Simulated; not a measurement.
# Na4Bi6Ge2, r2SCAN: a self-consistent calculation at fixed positions

Program: an electronic-structure code (development build), plane waves with its own PAW datasets. The cell is a known structure type with other elements put in, at an estimated volume. It was generated, and needn't be a real material.

## Input

Lengths are in Å, energies in eV and positions fractional. Keys for the starting density, mixing and convergence are left out.

```yaml
crystal:
  lattice:
    - [0.0, 7.617823, 0.0]
    - [6.636833, -3.808912, 0.0]
    - [0.0, 0.0, -6.019353]
  atoms:
    - { symbol: Na, position: [0.50742, 0.3352, 0.0] }
    - { symbol: Na, position: [0.49258, 0.6648, 0.5] }
    - { symbol: Na, position: [0.17222, 0.6648, 0.0] }
    - { symbol: Na, position: [0.82778, 0.3352, 0.5] }
    - { symbol: Bi, position: [0.10277, 0.0, 0.10387] }
    - { symbol: Bi, position: [0.89723, 0.0, 0.60387] }
    - { symbol: Bi, position: [0.4304, 0.27192, 0.52397] }
    - { symbol: Bi, position: [0.5696, 0.72808, 0.02397] }
    - { symbol: Bi, position: [0.15848, 0.72808, 0.52397] }
    - { symbol: Bi, position: [0.84152, 0.27192, 0.02397] }
    - { symbol: Ge, position: [0.16296, 0.0, 0.46359] }
    - { symbol: Ge, position: [0.83704, 0.0, 0.96359] }
kpoints:
  mp_grid: { grid: [3, 3, 3], shift: [0.0, 0.0, 0.5] }
magnetization:
  spin_polarized: false
scf:
  occupations: { method: gaussian, width: 0.0948 }
  lower_state_search: "off"
hamiltonian:
  pseudopotentials: { kind: paw }
  xc: r2scan
basis:
  ecutwfc: 500
```

## Result

- Free energy: -89005.0189 eV per cell, -7417.0849 eV per atom (its zero depends on the PAW datasets)
- Energy extrapolated to zero smearing: -89004.9959 eV per cell
- Valence electrons: 154
- k-points at the start of the run: 8
- Spin: not polarised

Electrons near each atom are the smooth valence density's integral over a sphere (radii in Å: Na 1.40, Bi 1.40, Ge 1.40). The spheres may overlap, only waves up to 11 Å⁻¹ are summed, and the values aren't ionic charges.

| Atom | Electrons |
|---|---|
| Na 1 | 8.47 |
| Na 2 | 8.47 |
| Na 3 | 8.47 |
| Na 4 | 8.47 |
| Bi 5 | 13.50 |
| Bi 6 | 13.50 |
| Bi 7 | 13.38 |
| Bi 8 | 13.38 |
| Bi 9 | 13.38 |
| Bi 10 | 13.38 |
| Ge 11 | 15.10 |
| Ge 12 | 15.10 |

Long-wave Fourier components of the smooth valence density, as its integral over the cell times exp(-iG·r), in electrons:

| h k l | d, Å | Re | Im |
|---|---|---|---|
| 0 1 0 | 6.637 | 27.3 | 0.00 |
| 1 0 0 | 6.607 | 15.7 | 0.00 |
| 1 -1 0 | 6.607 | 15.7 | 0.00 |
| 1 0 1 | 4.450 | -8.27 | 23.4 |
| 1 0 -1 | 4.450 | 8.27 | 23.4 |
| 1 -1 1 | 4.450 | -8.27 | 23.4 |
| 1 -1 -1 | 4.450 | 8.27 | 23.4 |
| 1 1 0 | 3.826 | 51.8 | 0.00 |
| 1 -2 0 | 3.826 | 51.8 | 0.00 |
| 2 -1 0 | 3.809 | -50.5 | 0.00 |
| 0 2 0 | 3.318 | -8.92 | 0.00 |
| 2 0 0 | 3.304 | 5.59 | 0.00 |
| 2 -2 0 | 3.304 | 5.59 | 0.00 |
| 1 1 1 | 3.229 | -14.3 | 4.45 |

This state isn't known to be the ground state.
